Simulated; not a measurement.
# SrSb2H6, PBE: a self-consistent calculation at fixed positions

Program: an electronic-structure code (development build), plane waves with its own PAW datasets. The cell is a known structure type with other elements put in, then strained and with its atoms displaced. It was generated, and needn't be a real material.

## Input

Lengths are in Å, energies in eV and positions fractional. Keys for the starting density, mixing and convergence are left out.

```yaml
crystal:
  lattice:
    - [2.669423, 4.556321, -0.044586]
    - [-2.619195, 4.527321, -0.09789]
    - [0.054249, -0.083717, 5.342874]
  atoms:
    - { symbol: Sr, position: [0.961317, 0.048444, 0.993959] }
    - { symbol: Sb, position: [0.36403, 0.285612, 0.502051] }
    - { symbol: Sb, position: [0.64653, 0.661376, 0.483574] }
    - { symbol: H, position: [0.363885, 0.630876, 0.317631] }
    - { symbol: H, position: [0.991148, 0.34456, 0.330937] }
    - { symbol: H, position: [0.577565, 0.009261, 0.269249] }
    - { symbol: H, position: [0.96004, 0.639889, 0.746215] }
    - { symbol: H, position: [0.626062, 0.378617, 0.690091] }
    - { symbol: H, position: [0.405616, 0.996865, 0.674928] }
kpoints:
  mp_grid: { grid: [4, 4, 4], shift: [0.5, 0.5, 0.0] }
magnetization:
  spin_polarized: false
scf:
  occupations: { method: gaussian, width: 0.0877 }
  lower_state_search: "off"
hamiltonian:
  pseudopotentials: { kind: paw }
  xc: pbe
basis:
  ecutwfc: 420
```

## Result

- Free energy: -16602.3731 eV per cell, -1844.7081 eV per atom (its zero depends on the PAW datasets)
- Energy extrapolated to zero smearing: -16602.3686 eV per cell
- Valence electrons: 46
- k-points at the start of the run: 32
- Spin: not polarised

Electrons near each atom are the smooth valence density's integral over a sphere (radii in Å: Sr 1.40, Sb 1.40, H 0.66). The spheres may overlap, only waves up to 11 Å⁻¹ are summed, and the values aren't ionic charges.

| Atom | Electrons |
|---|---|
| Sr 1 | 8.00 |
| Sb 2 | 13.41 |
| Sb 3 | 13.39 |
| H 4 | 0.68 |
| H 5 | 0.67 |
| H 6 | 0.68 |
| H 7 | 0.61 |
| H 8 | 0.68 |
| H 9 | 0.74 |

Long-wave Fourier components of the smooth valence density, as its integral over the cell times exp(-iG·r), in electrons:

| h k l | d, Å | Re | Im |
|---|---|---|---|
| 0 0 1 | 5.340 | -18.9 | -0.77 |
| 1 0 0 | 4.592 | -8.98 | 2.30 |
| 0 1 0 | 4.547 | -2.93 | -3.45 |
| 1 1 0 | 4.540 | -5.18 | -2.09 |
| 0 1 -1 | 3.520 | 12.1 | -0.49 |
| 1 1 -1 | 3.514 | 16.1 | 1.01 |
| 1 0 1 | 3.485 | 18.5 | 2.01 |
| 1 0 -1 | 3.479 | 17.7 | 0.23 |
| 1 1 1 | 3.406 | 13.0 | 1.59 |
| 0 1 1 | 3.406 | 13.2 | 0.41 |
| 0 0 2 | 2.670 | 16.9 | 1.97 |
| 1 -1 0 | 2.644 | 16.5 | -1.12 |
| 2 1 0 | 2.640 | 18.2 | 1.98 |
| 1 2 0 | 2.614 | 16.5 | 3.12 |

This state isn't known to be the ground state.
